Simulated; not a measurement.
# CsF6Nb, PBE: a self-consistent calculation at fixed positions

Program: an electronic-structure code (development build), plane waves with its own PAW datasets. The cell is strained, with displaced atoms. It was generated, and needn't be a real material.

## Input

Lengths are in Å, energies in eV and positions fractional. Keys for the starting density, mixing and convergence are left out.

```yaml
crystal:
  lattice:
    - [4.046172, 2.356799, 2.752956]
    - [-4.104212, 2.403095, 2.798219]
    - [0.011074, -4.666093, 2.6973]
  atoms:
    - { symbol: Cs, position: [0.962343, 0.987746, 0.023459] }
    - { symbol: F, position: [0.208248, 0.626198, 0.245752] }
    - { symbol: F, position: [0.352665, 0.209304, 0.574001] }
    - { symbol: F, position: [0.536129, 0.29421, 0.189066] }
    - { symbol: F, position: [0.78276, 0.387016, 0.65498] }
    - { symbol: F, position: [0.700628, 0.769472, 0.42236] }
    - { symbol: F, position: [0.41545, 0.715302, 0.748686] }
    - { symbol: Nb, position: [0.487863, 0.486481, 0.51631] }
kpoints:
  mp_grid: { grid: [4, 4, 4], shift: [0.0, 0.0, 0.0] }
magnetization:
  spin_polarized: false
scf:
  occupations: { method: fermi_dirac }
  lower_state_search: "off"
hamiltonian:
  pseudopotentials: { kind: paw }
  xc: pbe
basis:
  ecutwfc: 420
```

## Result

- Free energy: -15080.2880 eV per cell, -1885.0360 eV per atom (its zero depends on the PAW datasets)
- Energy extrapolated to zero smearing: -15080.2880 eV per cell
- Valence electrons: 64
- k-points at the start of the run: 36
- Spin: not polarised

Electrons near each atom are the smooth valence density's integral over a sphere (radii in Å: Cs 1.40, F 0.96, Nb 1.40). The spheres may overlap, only waves up to 11 Å⁻¹ are summed, and the values aren't ionic charges.

| Atom | Electrons |
|---|---|
| Cs 1 | 6.68 |
| F 2 | 6.65 |
| F 3 | 6.85 |
| F 4 | 6.70 |
| F 5 | 6.74 |
| F 6 | 6.71 |
| F 7 | 6.79 |
| Nb 8 | 12.80 |

Long-wave Fourier components of the smooth valence density, as its integral over the cell times exp(-iG·r), in electrons:

| h k l | d, Å | Re | Im |
|---|---|---|---|
| 0 1 0 | 5.432 | -14.1 | 0.42 |
| 1 0 0 | 5.350 | -18.8 | -0.02 |
| 0 0 1 | 5.298 | -16.4 | -0.98 |
| 0 1 -1 | 4.089 | 11.0 | 1.38 |
| 1 -1 0 | 4.075 | 10.6 | -2.58 |
| 1 0 -1 | 4.050 | 16.4 | 0.35 |
| 1 1 0 | 3.594 | 13.0 | 4.53 |
| 0 1 1 | 3.553 | 13.2 | 0.56 |
| 1 0 1 | 3.532 | 12.0 | -4.54 |
| 1 1 -1 | 3.266 | -10.9 | 2.60 |
| 1 -1 1 | 3.232 | -10.6 | 1.02 |
| 1 -1 -1 | 3.228 | -7.00 | 3.69 |
| 1 1 1 | 2.749 | 19.8 | 4.49 |
| 0 2 0 | 2.716 | -9.74 | 0.55 |

This state isn't known to be the ground state.
